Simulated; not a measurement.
# InLu3N, a composed functional: a self-consistent calculation at fixed positions

Program: an electronic-structure code (development build), plane waves with its own PAW datasets. The cell matches entry 1533904 of the Crystallography Open Database, at 0.992 times its volume per atom.

## Input

Lengths are in Å, energies in eV and positions fractional. Keys for the starting density, mixing and convergence are left out.

```yaml
crystal:
  lattice:
    - [4.658504, 0.0, 0.0]
    - [0.0, 4.658504, 0.0]
    - [0.0, 0.0, 4.658504]
  atoms:
    - { symbol: In, position: [0.0, 0.0, 0.0] }
    - { symbol: Lu, position: [0.5, 0.5, 0.0] }
    - { symbol: Lu, position: [0.0, 0.5, 0.5] }
    - { symbol: Lu, position: [0.5, 0.0, 0.5] }
    - { symbol: "N", position: [0.5, 0.5, 0.5] }
kpoints:
  mp_grid: { grid: [2, 2, 2], shift: [0, 0, 0] }
magnetization:
  spin_polarized: false
scf:
  occupations: { method: gaussian, width: 0.0227 }
hamiltonian:
  pseudopotentials: { kind: paw }
  xc: { exchange: pbe, correlation: pbe, exx: { coeff: 0.081 } }
basis:
  ecutwfc: 420
```

## Result

The hybrid ran on the mesh above. Its free energy and density were then corrected to a 4×4×4 mesh, by adding the change that a PBE run showed between the two meshes.

- Free energy: -50182.5204 eV per cell, -10036.5041 eV per atom (its zero depends on the PAW datasets)
- Valence electrons: 93
- k-points at the start of the run: 4
- Spin: not polarised

Electrons near each atom are the smooth valence density's integral over a sphere (radii in Å: In 1.40, Lu 1.40, N 1.02). The spheres may overlap, only waves up to 11 Å⁻¹ are summed, and the values aren't ionic charges.

| Atom | Electrons |
|---|---|
| In 1 | 11.58 |
| Lu 2 | 23.00 |
| Lu 3 | 23.00 |
| Lu 4 | 23.00 |
| N 5 | 4.95 |

Long-wave Fourier components of the smooth valence density, as its integral over the cell times exp(-iG·r), in electrons:

| h k l | d, Å | Re | Im |
|---|---|---|---|
| 0 0 1 | 4.659 | -15.0 | 0.00 |
| 0 1 0 | 4.659 | -15.0 | 0.00 |
| 1 0 0 | 4.659 | -15.0 | 0.00 |
| 0 1 1 | 3.294 | -6.15 | 0.00 |
| 0 1 -1 | 3.294 | -6.15 | 0.00 |
| 1 0 1 | 3.294 | -6.15 | 0.00 |
| 1 0 -1 | 3.294 | -6.15 | 0.00 |
| 1 1 0 | 3.294 | -6.15 | 0.00 |
| 1 -1 0 | 3.294 | -6.15 | 0.00 |
| 1 1 1 | 2.690 | 51.7 | 0.00 |
| 1 1 -1 | 2.690 | 51.7 | 0.00 |
| 1 -1 1 | 2.690 | 51.7 | 0.00 |
| 1 -1 -1 | 2.690 | 51.7 | 0.00 |
| 0 0 2 | 2.329 | 51.8 | 0.00 |

This state isn't known to be the ground state.
